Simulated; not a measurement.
# Eu8Ga8Ge8, a composed functional: a self-consistent calculation at fixed positions

Program: an electronic-structure code (development build), plane waves with its own PAW datasets. The cell is a crystal's, with a point defect. It was generated, and needn't be a real material.

## Input

Lengths are in Å, energies in eV and positions fractional. Keys for the starting density, mixing and convergence are left out.

```yaml
crystal:
  lattice:
    - [6.031228, 3.55481, 0.084884]
    - [-2.038149, 3.602857, -0.004178]
    - [2.184924, 3.667186, 17.94144]
  atoms:
    - { symbol: Eu, position: [0.001862, 0.984062, 0.004292] }
    - { symbol: Eu, position: [0.48942, 0.463855, 0.0018] }
    - { symbol: Eu, position: [0.235185, 0.214265, 0.507036] }
    - { symbol: Eu, position: [0.756645, 0.739479, 0.511966] }
    - { symbol: Eu, position: [0.374637, 0.361897, 0.242883] }
    - { symbol: Eu, position: [0.880947, 0.779224, 0.257617] }
    - { symbol: Eu, position: [0.136098, 0.10052, 0.753999] }
    - { symbol: Eu, position: [0.643705, 0.583059, 0.734412] }
    - { symbol: Ga, position: [0.2641, 0.952047, 0.145053] }
    - { symbol: Ga, position: [0.754782, 0.469166, 0.151321] }
    - { symbol: Ga, position: [0.360549, 0.688998, 0.63072] }
    - { symbol: Ge, position: [0.859946, 0.193335, 0.649343] }
    - { symbol: Ga, position: [0.191942, 0.818738, 0.337355] }
    - { symbol: Ga, position: [0.635208, 0.32144, 0.357994] }
    - { symbol: Ga, position: [0.271365, 0.571322, 0.862938] }
    - { symbol: Ga, position: [0.766432, 0.078905, 0.84253] }
    - { symbol: Ge, position: [0.123033, 0.421857, 0.118189] }
    - { symbol: Ge, position: [0.624472, 0.932214, 0.109259] }
    - { symbol: Ge, position: [0.005577, 0.706753, 0.61205] }
    - { symbol: Ge, position: [0.524312, 0.209666, 0.611562] }
    - { symbol: Ge, position: [0.477277, 0.810907, 0.38516] }
    - { symbol: Ga, position: [0.984361, 0.319001, 0.38324] }
    - { symbol: Ge, position: [0.34827, 0.094281, 0.89662] }
    - { symbol: Ge, position: [0.87724, 0.574661, 0.886457] }
kpoints:
  mp_grid: { grid: [3, 5, 1], shift: [0.0, 0.5, 0.0] }
magnetization:
  spin_polarized: false
scf:
  occupations: { method: fermi_dirac }
  lower_state_search: "off"
hamiltonian:
  pseudopotentials: { kind: paw }
  xc:
    exchange: { pbe: { weight: 1.0, kappa: 0.826, mu: 0.1246 } }
    correlation: pbe
basis:
  ecutwfc: 420
```

## Result

- Free energy: -133082.1845 eV per cell, -5545.0910 eV per atom (its zero depends on the PAW datasets)
- Energy extrapolated to zero smearing: -133078.8357 eV per cell
- Valence electrons: 352
- k-points at the start of the run: 8
- Spin: not polarised

Electrons near each atom are the smooth valence density's integral over a sphere (radii in Å: Eu 1.40, Ga 1.40, Ge 1.40). The spheres may overlap, only waves up to 11 Å⁻¹ are summed, and the values aren't ionic charges.

| Atom | Electrons |
|---|---|
| Eu 1 | 14.76 |
| Eu 2 | 14.76 |
| Eu 3 | 14.74 |
| Eu 4 | 14.76 |
| Eu 5 | 14.85 |
| Eu 6 | 14.82 |
| Eu 7 | 14.78 |
| Eu 8 | 14.88 |
| Ga 9 | 12.40 |
| Ga 10 | 12.35 |
| Ga 11 | 12.34 |
| Ge 12 | 13.32 |
| Ga 13 | 12.31 |
| Ga 14 | 12.32 |
| Ga 15 | 12.47 |
| Ga 16 | 12.22 |
| Ge 17 | 13.21 |
| Ge 18 | 13.16 |
| Ge 19 | 13.29 |
| Ge 20 | 13.19 |
| Ge 21 | 13.15 |
| Ga 22 | 12.12 |
| Ge 23 | 13.32 |
| Ge 24 | 13.06 |

Long-wave Fourier components of the smooth valence density, as its integral over the cell times exp(-iG·r), in electrons:

| h k l | d, Å | Re | Im |
|---|---|---|---|
| 0 0 1 | 17.897 | -0.82 | 0.19 |
| 0 0 2 | 8.949 | -10.3 | -10.2 |
| 1 0 1 | 6.899 | -5.18 | -0.82 |
| 1 0 0 | 6.838 | 0.04 | -3.07 |
| 1 0 2 | 6.100 | 3.53 | -3.72 |
| 1 0 -1 | 5.975 | 8.65 | -11.6 |
| 0 0 3 | 5.966 | 5.20 | 12.3 |
| 1 0 3 | 5.065 | 2.70 | 5.55 |
| 1 0 -2 | 4.946 | -9.90 | -4.53 |
| 0 0 4 | 4.474 | -59.6 | -8.41 |
| 1 0 4 | 4.176 | 6.02 | -4.47 |
| 0 1 0 | 4.112 | -5.78 | -0.79 |
| 0 1 1 | 4.110 | 7.34 | 1.04 |
| 1 0 -3 | 4.083 | -13.1 | 0.79 |

This state isn't known to be the ground state.
